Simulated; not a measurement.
# Pd3Tl3Nd3, a composed functional: a self-consistent calculation at fixed positions

Program: an electronic-structure code (development build), plane waves with its own PAW datasets. The cell matches entry 1523609 of the Crystallography Open Database, at 0.983 times its volume per atom.

## Input

Lengths are in Å, energies in eV and positions fractional. Keys for the starting density, mixing and convergence are left out.

```yaml
crystal:
  lattice:
    - [3.883242, 6.725971, 0.0]
    - [-3.883242, 6.725971, 0.0]
    - [0.0, 0.0, 3.880259]
  atoms:
    - { symbol: Pd, position: [0.0, 0.0, 0.5] }
    - { symbol: Tl, position: [0.245, 0.755, 0.0] }
    - { symbol: Tl, position: [0.755, 0.0, 0.0] }
    - { symbol: Tl, position: [0.0, 0.245, 0.0] }
    - { symbol: Nd, position: [0.585, 0.415, 0.5] }
    - { symbol: Nd, position: [0.415, 0.0, 0.5] }
    - { symbol: Nd, position: [0.0, 0.585, 0.5] }
    - { symbol: Pd, position: [0.3333, 0.3334, 0.0] }
    - { symbol: Pd, position: [0.6667, 0.6666, 0.0] }
kpoints:
  mp_grid: { grid: [3, 3, 5], shift: [0.0, 0.0, 0.0] }
magnetization:
  spin_polarized: false
scf:
  occupations: { method: fermi_dirac }
  lower_state_search: "off"
hamiltonian:
  pseudopotentials: { kind: paw }
  xc:
    exchange: { pbe: { weight: 1.0, kappa: 1.222, mu: 0.109 } }
    correlation: { pbe: { weight: 1.0, beta: 0.0519 } }
basis:
  ecutwfc: 420
```

## Result

- Free energy: -76136.3991 eV per cell, -8459.5999 eV per atom (its zero depends on the PAW datasets)
- Energy extrapolated to zero smearing: -76135.4833 eV per cell
- Valence electrons: 135
- k-points at the start of the run: 12
- Spin: not polarised

Electrons near each atom are the smooth valence density's integral over a sphere (radii in Å: Pd 1.40, Tl 1.40, Nd 1.40). The spheres may overlap, only waves up to 11 Å⁻¹ are summed, and the values aren't ionic charges.

| Atom | Electrons |
|---|---|
| Pd 1 | 17.48 |
| Tl 2 | 11.47 |
| Tl 3 | 11.46 |
| Tl 4 | 11.47 |
| Nd 5 | 11.53 |
| Nd 6 | 11.54 |
| Nd 7 | 11.53 |
| Pd 8 | 17.31 |
| Pd 9 | 17.31 |

Long-wave Fourier components of the smooth valence density, as its integral over the cell times exp(-iG·r), in electrons:

| h k l | d, Å | Re | Im |
|---|---|---|---|
| 0 1 0 | 6.726 | 3.52 | 0.00 |
| 1 1 0 | 6.726 | 3.53 | 0.00 |
| 1 0 0 | 6.726 | 3.53 | 0.00 |
| 1 2 0 | 3.883 | 22.5 | 0.69 |
| 1 -1 0 | 3.883 | 22.5 | 0.69 |
| 2 1 0 | 3.883 | 22.5 | -0.69 |
| 0 0 1 | 3.880 | 14.2 | 0.00 |
| 0 2 0 | 3.363 | 6.91 | 0.00 |
| 2 2 0 | 3.363 | 6.88 | 0.00 |
| 2 0 0 | 3.363 | 6.88 | 0.00 |
| 0 1 1 | 3.361 | -11.8 | 0.00 |
| 0 1 -1 | 3.361 | -11.8 | 0.00 |
| 1 0 1 | 3.361 | -11.8 | 0.00 |
| 1 0 -1 | 3.361 | -11.8 | 0.00 |

This state isn't known to be the ground state.
